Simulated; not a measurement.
# Co, PBE: a self-consistent calculation at fixed positions

Program: an electronic-structure code (development build), plane waves with its own PAW datasets. The system is an isolated atom, molecule or cluster in a periodic box.

## Input

Lengths are in Å, energies in eV and positions fractional. Keys for the starting density, mixing and convergence are left out.

```yaml
crystal:
  lattice:
    - [9.435638, 0.0, 0.0]
    - [0.0, 8.707047, 0.0]
    - [0.0, 0.0, 7.346904]
  atoms:
    - { symbol: Co, position: [0.67511, 0.254184, 0.373622] }
kpoints:
  mp_grid: { grid: [1, 1, 1], shift: [0.0, 0.0, 0.0] }
magnetization:
  spin_polarized: false
scf:
  occupations: { method: fermi_dirac }
  lower_state_search: "off"
hamiltonian:
  pseudopotentials: { kind: paw }
  xc: pbe
basis:
  ecutwfc: 420
```

## Result

- Free energy: -5119.7601 eV per cell, -5119.7601 eV per atom (its zero depends on the PAW datasets)
- Energy extrapolated to zero smearing: -5119.4338 eV per cell
- Valence electrons: 17
- k-points at the start of the run: 1
- Spin: not polarised

Electrons near each atom are the smooth valence density's integral over a sphere (radii in Å: Co 1.39). The spheres may overlap, only waves up to 11 Å⁻¹ are summed, and the values aren't ionic charges.

| Atom | Electrons |
|---|---|
| Co 1 | 15.75 |

Long-wave Fourier components of the smooth valence density, as its integral over the cell times exp(-iG·r), in electrons:

| h k l | d, Å | Re | Im |
|---|---|---|---|
| 1 0 0 | 9.436 | -7.41 | 14.6 |
| 0 1 0 | 8.707 | -0.43 | -16.2 |
| 0 0 1 | 7.347 | -11.2 | -11.4 |
| 1 1 0 | 6.399 | 14.1 | 6.73 |
| 1 -1 0 | 6.399 | -13.8 | -7.46 |
| 1 0 1 | 5.797 | 14.7 | -4.64 |
| 1 0 -1 | 5.797 | -4.89 | -14.6 |
| 0 1 1 | 5.615 | -10.6 | 11.0 |
| 0 1 -1 | 5.615 | 11.2 | 10.4 |
| 1 1 1 | 4.825 | -4.84 | -14.0 |
| 1 1 -1 | 4.825 | -13.9 | 5.08 |
| 1 -1 1 | 4.825 | 4.10 | 14.3 |
| 1 -1 -1 | 4.825 | 14.2 | -4.34 |
| 2 0 0 | 4.718 | -8.69 | -11.9 |

This state isn't known to be the ground state.
